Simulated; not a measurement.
# HoAl6Ba2Ru, r2SCAN: a self-consistent calculation at fixed positions

Program: an electronic-structure code (development build), plane waves with its own PAW datasets. The cell is a known structure type with other elements put in, at an estimated volume. It was generated, and needn't be a real material.

## Input

Lengths are in Å, energies in eV and positions fractional. Keys for the starting density, mixing and convergence are left out.

```yaml
crystal:
  lattice:
    - [3.206773, 3.261482, 4.5798]
    - [3.210174, -3.239122, 4.5798]
    - [6.469704, 0.0, 0.0]
  atoms:
    - { symbol: Ho, position: [0.5, 0.5, 0.0] }
    - { symbol: Al, position: [0.207, 0.749, 0.296] }
    - { symbol: Al, position: [0.793, 0.251, 0.704] }
    - { symbol: Al, position: [0.803, 0.247, 0.236] }
    - { symbol: Al, position: [0.197, 0.753, 0.764] }
    - { symbol: Ba, position: [0.752, 0.74, 0.258] }
    - { symbol: Ba, position: [0.248, 0.26, 0.742] }
    - { symbol: Ru, position: [0.0, 0.0, 0.5] }
    - { symbol: Al, position: [0.262, 0.188, 0.278] }
    - { symbol: Al, position: [0.738, 0.812, 0.722] }
kpoints:
  mp_grid: { grid: [4, 4, 4], shift: [0.5, 0.5, 0.5] }
magnetization:
  spin_polarized: false
scf:
  occupations: { method: gaussian, width: 0.101 }
  lower_state_search: standard
hamiltonian:
  pseudopotentials: { kind: paw }
  xc: r2scan
basis:
  ecutwfc: 500
```

## Result

- Free energy: -32381.4413 eV per cell, -3238.1441 eV per atom (its zero depends on the PAW datasets)
- Energy extrapolated to zero smearing: -32381.3746 eV per cell
- Valence electrons: 75
- k-points at the start of the run: 32
- Spin: not polarised

Electrons near each atom are the smooth valence density's integral over a sphere (radii in Å: Ho 1.40, Al 1.40, Ba 1.40, Ru 1.40). The spheres may overlap, only waves up to 11 Å⁻¹ are summed, and the values aren't ionic charges.

| Atom | Electrons |
|---|---|
| Ho 1 | 19.64 |
| Al 2 | 2.74 |
| Al 3 | 2.74 |
| Al 4 | 2.68 |
| Al 5 | 2.68 |
| Ba 6 | 7.57 |
| Ba 7 | 7.57 |
| Ru 8 | 16.65 |
| Al 9 | 2.77 |
| Al 10 | 2.77 |

Long-wave Fourier components of the smooth valence density, as its integral over the cell times exp(-iG·r), in electrons:

| h k l | d, Å | Re | Im |
|---|---|---|---|
| 1 0 0 | 5.307 | -2.35 | 0.00 |
| 0 0 1 | 5.299 | 2.39 | 0.00 |
| 0 1 0 | 5.295 | -3.88 | 0.00 |
| 1 1 1 | 5.270 | 3.08 | 0.00 |
| 0 1 1 | 4.587 | -20.9 | 0.00 |
| 1 0 1 | 4.584 | -20.9 | 0.00 |
| 1 1 0 | 4.580 | 20.8 | 0.00 |
| 1 0 -1 | 3.250 | -31.4 | 0.00 |
| 1 -1 0 | 3.250 | 31.2 | 0.00 |
| 0 1 -1 | 3.244 | -31.4 | 0.00 |
| 2 1 1 | 3.236 | -31.3 | 0.00 |
| 1 1 2 | 3.235 | 31.3 | 0.00 |
| 1 2 1 | 3.232 | -31.3 | 0.00 |
| 1 -1 -1 | 2.773 | 3.87 | 0.00 |

This state isn't known to be the ground state.
